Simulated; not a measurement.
# K4Br4, HSE06: a self-consistent calculation at fixed positions

Program: an electronic-structure code (development build), plane waves with its own PAW datasets. The cell is strained, with displaced atoms. It was generated, and needn't be a real material.

## Input

Lengths are in Å, energies in eV and positions fractional. Keys for the starting density, mixing and convergence are left out.

```yaml
crystal:
  lattice:
    - [7.968607, 0.014428, -0.125319]
    - [0.008379, 4.71233, 0.082061]
    - [-0.129204, 0.145693, 8.372]
  atoms:
    - { symbol: K, position: [0.098793, 0.735506, 0.978465] }
    - { symbol: K, position: [0.600333, 0.236101, 0.972371] }
    - { symbol: K, position: [0.904101, 0.290319, 0.470416] }
    - { symbol: K, position: [0.437344, 0.732056, 0.485444] }
    - { symbol: Br, position: [0.253842, 0.267147, 0.744347] }
    - { symbol: Br, position: [0.74967, 0.720707, 0.719403] }
    - { symbol: Br, position: [0.735402, 0.779574, 0.23791] }
    - { symbol: Br, position: [0.234795, 0.236811, 0.210299] }
kpoints:
  mp_grid: { grid: [1, 2, 1], shift: [0, 0, 0] }
magnetization:
  spin_polarized: false
scf:
  occupations: { method: fermi_dirac, width: 0.0152 }
hamiltonian:
  pseudopotentials: { kind: paw }
  xc: hse06
basis:
  ecutwfc: 420
```

## Result

The hybrid ran on the mesh above. Its free energy and density were then corrected to a 3×4×2 mesh, by adding the change that a PBE run showed between the two meshes.

- Free energy: -17309.1551 eV per cell, -2163.6444 eV per atom (its zero depends on the PAW datasets)
- Valence electrons: 64
- k-points at the start of the run: 2
- Spin: not polarised

Electrons near each atom are the smooth valence density's integral over a sphere (radii in Å: K 1.40, Br 1.40). The spheres may overlap, only waves up to 11 Å⁻¹ are summed, and the values aren't ionic charges.

| Atom | Electrons |
|---|---|
| K 1 | 7.82 |
| K 2 | 7.81 |
| K 3 | 7.81 |
| K 4 | 7.81 |
| Br 5 | 6.11 |
| Br 6 | 6.12 |
| Br 7 | 6.12 |
| Br 8 | 6.11 |

Long-wave Fourier components of the smooth valence density, as its integral over the cell times exp(-iG·r), in electrons:

| h k l | d, Å | Re | Im |
|---|---|---|---|
| 0 0 1 | 8.365 | 0.61 | 0.34 |
| 1 0 0 | 7.966 | -0.88 | 1.47 |
| 1 0 -1 | 5.861 | 0.38 | -2.27 |
| 1 0 1 | 5.681 | 1.57 | -3.99 |
| 0 1 0 | 4.710 | -2.61 | 0.05 |
| 0 0 2 | 4.183 | 6.70 | 2.34 |
| 0 1 1 | 4.167 | 2.47 | -3.88 |
| 1 1 0 | 4.062 | -6.17 | -1.22 |
| 1 -1 0 | 4.047 | 2.99 | 1.52 |
| 0 1 -1 | 4.044 | 2.67 | 0.46 |
| 2 0 0 | 3.983 | -6.96 | -3.05 |
| 1 0 -2 | 3.752 | 0.63 | 0.37 |
| 1 -1 -1 | 3.710 | -5.45 | -18.1 |
| 1 1 1 | 3.675 | -2.43 | 21.0 |

This state isn't known to be the ground state.
